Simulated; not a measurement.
# I2O2Br2, B3LYP5: a self-consistent calculation at fixed positions

Program: an electronic-structure code (development build), plane waves with its own PAW datasets. The cell is a known structure type with other elements put in, at an estimated volume. It was generated, and needn't be a real material.

## Input

Lengths are in Å, energies in eV and positions fractional. Keys for the starting density, mixing and convergence are left out.

```yaml
crystal:
  lattice:
    - [4.142061, 0.0, 0.0]
    - [0.0, 3.589786, 0.0]
    - [0.0, 0.0, 8.233175]
  atoms:
    - { symbol: I, position: [0.0, 0.5, 0.121] }
    - { symbol: I, position: [0.5, 0.0, 0.879] }
    - { symbol: O, position: [0.0, 0.0, 0.97] }
    - { symbol: O, position: [0.5, 0.5, 0.03] }
    - { symbol: Br, position: [0.0, 0.0, 0.345] }
    - { symbol: Br, position: [0.5, 0.5, 0.655] }
kpoints:
  mp_grid: { grid: [3, 3, 1], shift: [0, 0, 0] }
magnetization:
  spin_polarized: false
scf:
  occupations: { method: fermi_dirac }
hamiltonian:
  pseudopotentials: { kind: paw }
  xc: b3lyp5
basis:
  ecutwfc: 420
```

## Result

The hybrid ran on the mesh above. Its free energy and density were then corrected to a 4×5×3 mesh, by adding the change that a BLYP run showed between the two meshes.

- Free energy: -21748.7813 eV per cell, -3624.7969 eV per atom (its zero depends on the PAW datasets)
- Valence electrons: 60
- k-points at the start of the run: 4
- Spin: not polarised

Electrons near each atom are the smooth valence density's integral over a sphere (radii in Å: I 1.40, O 0.95, Br 1.40). The spheres may overlap, only waves up to 11 Å⁻¹ are summed, and the values aren't ionic charges.

| Atom | Electrons |
|---|---|
| I 1 | 15.23 |
| I 2 | 15.23 |
| O 3 | 5.73 |
| O 4 | 5.73 |
| Br 5 | 6.20 |
| Br 6 | 6.20 |

Long-wave Fourier components of the smooth valence density, as its integral over the cell times exp(-iG·r), in electrons:

| h k l | d, Å | Re | Im |
|---|---|---|---|
| 0 0 1 | 8.233 | 26.8 | 0.00 |
| 0 0 2 | 4.117 | 7.47 | 0.00 |
| 1 0 1 | 3.700 | 0.00 | -20.5 |
| 1 0 -1 | 3.700 | 0.00 | 20.5 |
| 0 1 1 | 3.291 | 0.00 | 11.1 |
| 0 1 -1 | 3.291 | 0.00 | -11.1 |
| 1 0 2 | 2.920 | 0.00 | -11.2 |
| 1 0 -2 | 2.920 | 0.00 | 11.2 |
| 0 0 3 | 2.744 | -0.27 | 0.00 |
| 1 1 0 | 2.713 | -5.42 | 0.00 |
| 1 -1 0 | 2.713 | -5.42 | 0.00 |
| 0 1 2 | 2.706 | 0.00 | 25.7 |
| 0 1 -2 | 2.706 | 0.00 | -25.7 |
| 1 1 1 | 2.576 | -7.06 | 0.00 |

This state isn't known to be the ground state.
